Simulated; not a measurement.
# Sb2Fe2F4O4Ce3GaBr3, PBE: a self-consistent calculation at fixed positions

Program: an electronic-structure code (development build), plane waves with its own PAW datasets. The cell is a stack of two films. It was generated, and needn't be a real material.

## Input

Lengths are in Å, energies in eV and positions fractional. Keys for the starting density, mixing and convergence are left out.

```yaml
crystal:
  lattice:
    - [6.526895, -0.071912, -0.088405]
    - [0.704598, -5.753102, -0.078809]
    - [-0.15911, 0.13836, 11.048861]
  atoms:
    - { symbol: Sb, position: [0.623339, 0.751966, 0.103132] }
    - { symbol: Sb, position: [0.508375, 0.283468, 0.236682] }
    - { symbol: Fe, position: [0.071658, 0.027221, 0.173794] }
    - { symbol: Fe, position: [0.92288, 0.56276, 0.371634] }
    - { symbol: F, position: [0.062468, 0.827224, 0.031059] }
    - { symbol: F, position: [0.093494, 0.724325, 0.278775] }
    - { symbol: F, position: [0.068244, 0.233328, 0.305251] }
    - { symbol: F, position: [0.046689, 0.322761, 0.073829] }
    - { symbol: O, position: [0.751597, 0.043006, 0.173147] }
    - { symbol: O, position: [0.422686, 0.481835, 0.094488] }
    - { symbol: O, position: [0.37389, 0.990054, 0.170241] }
    - { symbol: O, position: [0.711432, 0.562091, 0.244191] }
    - { symbol: Ce, position: [0.603621, 0.370196, 0.854792] }
    - { symbol: Ce, position: [0.097741, 0.878747, 0.854581] }
    - { symbol: Ce, position: [0.101777, 0.38578, 0.577065] }
    - { symbol: Ga, position: [0.094903, 0.377808, 0.857766] }
    - { symbol: Br, position: [0.593748, 0.377362, 0.586752] }
    - { symbol: Br, position: [0.600193, 0.884332, 0.856833] }
    - { symbol: Br, position: [0.085041, 0.894226, 0.584692] }
kpoints:
  mp_grid: { grid: [3, 3, 2], shift: [0.5, 0.5, 0.5] }
magnetization:
  spin_polarized: false
scf:
  occupations: { method: fermi_dirac }
  lower_state_search: "off"
hamiltonian:
  pseudopotentials: { kind: paw }
  xc: pbe
basis:
  ecutwfc: 420
```

## Result

- Free energy: -59294.2355 eV per cell, -3120.7492 eV per atom (its zero depends on the PAW datasets)
- Energy extrapolated to zero smearing: -59293.6317 eV per cell
- Valence electrons: 184
- k-points at the start of the run: 9
- Spin: not polarised

Electrons near each atom are the smooth valence density's integral over a sphere (radii in Å: Sb 1.40, Fe 1.40, F 0.96, O 0.95, Ce 1.40, Ga 1.40, Br 1.40). The spheres may overlap, only waves up to 11 Å⁻¹ are summed, and the values aren't ionic charges.

| Atom | Electrons |
|---|---|
| Sb 1 | 13.34 |
| Sb 2 | 13.21 |
| Fe 3 | 16.07 |
| Fe 4 | 15.68 |
| F 5 | 6.78 |
| F 6 | 6.67 |
| F 7 | 6.70 |
| F 8 | 6.61 |
| O 9 | 5.67 |
| O 10 | 5.65 |
| O 11 | 5.68 |
| O 12 | 5.73 |
| Ce 13 | 9.29 |
| Ce 14 | 9.51 |
| Ce 15 | 9.38 |
| Ga 16 | 11.96 |
| Br 17 | 6.07 |
| Br 18 | 6.21 |
| Br 19 | 6.16 |

Long-wave Fourier components of the smooth valence density, as its integral over the cell times exp(-iG·r), in electrons:

| h k l | d, Å | Re | Im |
|---|---|---|---|
| 0 0 1 | 11.043 | 33.4 | -40.9 |
| 1 0 0 | 6.468 | 31.0 | -4.68 |
| 0 1 0 | 5.744 | -12.0 | -7.52 |
| 1 0 -1 | 5.642 | -19.0 | 0.88 |
| 1 0 1 | 5.522 | -3.55 | -4.77 |
| 0 0 2 | 5.522 | -26.6 | -10.8 |
| 0 1 -1 | 5.147 | 15.1 | 12.9 |
| 0 1 1 | 5.046 | 21.6 | -0.30 |
| 1 1 0 | 4.607 | -3.63 | -7.18 |
| 1 1 -1 | 4.309 | 15.6 | -8.32 |
| 1 0 -2 | 4.252 | 8.40 | -19.7 |
| 1 1 1 | 4.197 | 3.51 | -2.41 |
| 1 0 2 | 4.149 | 1.01 | 15.8 |
| 1 -1 0 | 4.038 | 14.3 | -16.7 |

This state isn't known to be the ground state.
